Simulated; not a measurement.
# Sc3Cu3Sn3, r2SCAN: a self-consistent calculation at fixed positions

Program: an electronic-structure code (development build), plane waves with its own PAW datasets. The cell is a known structure type with other elements put in, at an estimated volume. It was generated, and needn't be a real material.

## Input

Lengths are in Å, energies in eV and positions fractional. Keys for the starting density, mixing and convergence are left out.

```yaml
crystal:
  lattice:
    - [3.427283, 5.936226, 0.0]
    - [-3.427283, 5.936226, 0.0]
    - [0.0, 0.0, 4.199656]
  atoms:
    - { symbol: Sc, position: [0.5618, 0.4382, 0.5] }
    - { symbol: Sc, position: [0.4382, 0.0, 0.5] }
    - { symbol: Sc, position: [0.0, 0.5618, 0.5] }
    - { symbol: Cu, position: [0.2434, 0.7566, 0.0] }
    - { symbol: Cu, position: [0.7566, 0.0, 0.0] }
    - { symbol: Cu, position: [0.0, 0.2434, 0.0] }
    - { symbol: Sn, position: [0.6667, 0.6666, 0.0] }
    - { symbol: Sn, position: [0.3333, 0.3334, 0.0] }
    - { symbol: Sn, position: [0.0, 0.0, 0.5] }
kpoints:
  mp_grid: { grid: [3, 3, 4], shift: [0.0, 0.0, 0.0] }
magnetization:
  spin_polarized: false
scf:
  occupations: { method: fermi_dirac, width: 0.1257 }
  lower_state_search: "off"
hamiltonian:
  pseudopotentials: { kind: paw }
  xc: r2scan
basis:
  ecutwfc: 500
```

## Result

- Free energy: -44436.0707 eV per cell, -4937.3412 eV per atom (its zero depends on the PAW datasets)
- Energy extrapolated to zero smearing: -44436.0142 eV per cell
- Valence electrons: 132
- k-points at the start of the run: 12
- Spin: not polarised

Electrons near each atom are the smooth valence density's integral over a sphere (radii in Å: Sc 1.40, Cu 1.40, Sn 1.40). The spheres may overlap, only waves up to 11 Å⁻¹ are summed, and the values aren't ionic charges.

| Atom | Electrons |
|---|---|
| Sc 1 | 9.47 |
| Sc 2 | 9.47 |
| Sc 3 | 9.47 |
| Cu 4 | 18.52 |
| Cu 5 | 18.52 |
| Cu 6 | 18.52 |
| Sn 7 | 12.65 |
| Sn 8 | 12.65 |
| Sn 9 | 12.50 |

Long-wave Fourier components of the smooth valence density, as the integral over the cell of the density times exp(-iG·r), in electrons:

| h k l | d, Å | Re | Im |
|---|---|---|---|
| 0 1 0 | 5.936 | 11.2 | 0.00 |
| 1 0 0 | 5.936 | 11.2 | 0.00 |
| 1 1 0 | 5.936 | 11.2 | 0.00 |
| 0 0 1 | 4.200 | 35.9 | 0.00 |
| 0 1 1 | 3.428 | 4.39 | 0.00 |
| 0 1 -1 | 3.428 | 4.39 | 0.00 |
| 1 1 1 | 3.428 | 4.40 | 0.00 |
| 1 1 -1 | 3.428 | 4.40 | 0.00 |
| 1 0 1 | 3.428 | 4.40 | 0.00 |
| 1 0 -1 | 3.428 | 4.40 | 0.00 |
| 1 2 0 | 3.427 | 5.40 | 19.4 |
| 1 -1 0 | 3.427 | 5.40 | 19.4 |
| 2 1 0 | 3.427 | 5.40 | -19.4 |
| 0 2 0 | 2.968 | 0.56 | 0.00 |

This state isn't known to be the ground state.
